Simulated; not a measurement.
# Cu6S8P2, RPBE: a self-consistent calculation at fixed positions

Program: an electronic-structure code (development build), plane waves with its own PAW datasets. The cell is strained, with displaced atoms. It was generated, and needn't be a real material.

## Input

Lengths are in Å, energies in eV and positions fractional. Keys for the starting density, mixing and convergence are left out.

```yaml
crystal:
  lattice:
    - [6.611258, -0.022861, -0.003779]
    - [-0.026294, 7.690595, -0.028805]
    - [-0.003615, -0.023959, 6.378712]
  atoms:
    - { symbol: Cu, position: [0.133481, 0.058813, 0.491773] }
    - { symbol: Cu, position: [0.883803, 0.532845, 0.021931] }
    - { symbol: S, position: [0.332365, 0.239659, 0.378458] }
    - { symbol: S, position: [0.716381, 0.230629, 0.860448] }
    - { symbol: S, position: [0.676178, 0.741918, 0.892561] }
    - { symbol: S, position: [0.300949, 0.75493, 0.377963] }
    - { symbol: P, position: [0.846185, 0.990368, 0.005617] }
    - { symbol: P, position: [0.186635, 0.516059, 0.470156] }
    - { symbol: Cu, position: [0.303157, 0.219181, 0.99324] }
    - { symbol: Cu, position: [0.643615, 0.289733, 0.464309] }
    - { symbol: Cu, position: [0.668568, 0.758765, 0.495995] }
    - { symbol: Cu, position: [0.332869, 0.774729, 0.019642] }
    - { symbol: S, position: [0.829786, 0.005108, 0.388709] }
    - { symbol: S, position: [0.142253, 0.537502, 0.828546] }
    - { symbol: S, position: [0.150949, 0.997715, 0.8922] }
    - { symbol: S, position: [0.85109, 0.527178, 0.383019] }
kpoints:
  mp_grid: { grid: [3, 3, 3], shift: [0.5, 0.5, 0.0] }
magnetization:
  spin_polarized: false
scf:
  occupations: { method: fermi_dirac }
  lower_state_search: "off"
hamiltonian:
  pseudopotentials: { kind: paw }
  xc: rpbe
basis:
  ecutwfc: 420
```

## Result

- Free energy: -48545.3998 eV per cell, -3034.0875 eV per atom (its zero depends on the PAW datasets)
- Energy extrapolated to zero smearing: -48545.3449 eV per cell
- Valence electrons: 172
- k-points at the start of the run: 14
- Spin: not polarised

Electrons near each atom are the smooth valence density's integral over a sphere (radii in Å: Cu 1.40, S 1.32, P 1.39). The spheres may overlap, only waves up to 11 Å⁻¹ are summed, and the values aren't ionic charges.

| Atom | Electrons |
|---|---|
| Cu 1 | 18.85 |
| Cu 2 | 18.73 |
| S 3 | 5.59 |
| S 4 | 5.21 |
| S 5 | 5.33 |
| S 6 | 5.46 |
| P 7 | 4.57 |
| P 8 | 4.65 |
| Cu 9 | 18.45 |
| Cu 10 | 18.53 |
| Cu 11 | 18.48 |
| Cu 12 | 18.55 |
| S 13 | 5.40 |
| S 14 | 5.42 |
| S 15 | 5.64 |
| S 16 | 5.43 |

Long-wave Fourier components of the smooth valence density, as the integral over the cell of the density times exp(-iG·r), in electrons:

| h k l | d, Å | Re | Im |
|---|---|---|---|
| 0 1 0 | 7.690 | 3.06 | 0.56 |
| 1 0 0 | 6.611 | -1.35 | -3.76 |
| 0 0 1 | 6.379 | -1.11 | -8.94 |
| 1 -1 0 | 5.030 | 6.43 | -23.5 |
| 1 1 0 | 4.996 | -11.0 | -26.4 |
| 0 1 -1 | 4.928 | -15.6 | 7.56 |
| 0 1 1 | 4.892 | -15.9 | 10.9 |
| 1 0 -1 | 4.593 | 4.92 | -29.5 |
| 1 0 1 | 4.588 | 8.03 | -25.2 |
| 1 -1 1 | 3.958 | -30.1 | -0.75 |
| 1 1 -1 | 3.944 | -17.8 | -0.11 |
| 1 -1 -1 | 3.942 | -20.4 | -7.28 |
| 1 1 1 | 3.922 | -21.4 | -4.80 |
| 0 2 0 | 3.845 | -29.2 | -13.7 |

This state isn't known to be the ground state.
